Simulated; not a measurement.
# O3BaZr, a composed functional: a self-consistent calculation at fixed positions

Program: an electronic-structure code (development build), plane waves with its own PAW datasets. The cell is strained, with displaced atoms. It was generated, and needn't be a real material.

## Input

Lengths are in Å, energies in eV and positions fractional. Keys for the starting density, mixing and convergence are left out.

```yaml
crystal:
  lattice:
    - [4.158643, 0.00522, -0.015421]
    - [0.00522, 4.249836, 0.014213]
    - [-0.015421, 0.014213, 4.192587]
  atoms:
    - { symbol: O, position: [0.024662, 0.522076, 0.481735] }
    - { symbol: O, position: [0.486151, 0.000549, 0.51269] }
    - { symbol: O, position: [0.487582, 0.477441, 0.988143] }
    - { symbol: Ba, position: [0.993078, 0.019706, 0.01314] }
    - { symbol: Zr, position: [0.52711, 0.51248, 0.478143] }
kpoints:
  mp_grid: { grid: [4, 4, 4], shift: [0.0, 0.0, 0.0] }
magnetization:
  spin_polarized: false
scf:
  occupations: { method: tetrahedron }
  lower_state_search: "off"
hamiltonian:
  pseudopotentials: { kind: paw }
  xc: { exchange: slater, correlation: pbe }
basis:
  ecutwfc: 420
```

## Result

- Free energy: -11399.7386 eV per cell, -2279.9477 eV per atom (its zero depends on the PAW datasets)
- Valence electrons: 40
- k-points at the start of the run: 36
- Spin: not polarised

Electrons near each atom are the smooth valence density's integral over a sphere (radii in Å: O 0.95, Ba 1.40, Zr 1.40). The spheres may overlap, only waves up to 11 Å⁻¹ are summed, and the values aren't ionic charges.

| Atom | Electrons |
|---|---|
| O 1 | 5.65 |
| O 2 | 5.62 |
| O 3 | 5.63 |
| Ba 4 | 7.35 |
| Zr 5 | 10.48 |

Long-wave Fourier components of the smooth valence density, as its integral over the cell times exp(-iG·r), in electrons:

| h k l | d, Å | Re | Im |
|---|---|---|---|
| 0 1 0 | 4.250 | -7.60 | -0.10 |
| 0 0 1 | 4.192 | -7.58 | -1.33 |
| 1 0 0 | 4.159 | -7.58 | -0.12 |
| 0 1 1 | 2.995 | 4.78 | -1.05 |
| 1 1 0 | 2.976 | 4.58 | 0.20 |
| 0 1 -1 | 2.974 | 4.42 | -3.17 |
| 1 -1 0 | 2.969 | 4.59 | -0.59 |
| 1 0 -1 | 2.963 | 4.43 | 0.58 |
| 1 0 1 | 2.942 | 4.61 | -0.78 |
| 1 -1 -1 | 2.434 | 8.89 | 1.16 |
| 1 1 -1 | 2.427 | 8.86 | 1.36 |
| 1 1 1 | 2.426 | 8.70 | 0.60 |
| 1 -1 1 | 2.411 | 8.82 | 0.41 |
| 0 2 0 | 2.125 | 14.2 | -0.85 |

This state isn't known to be the ground state.
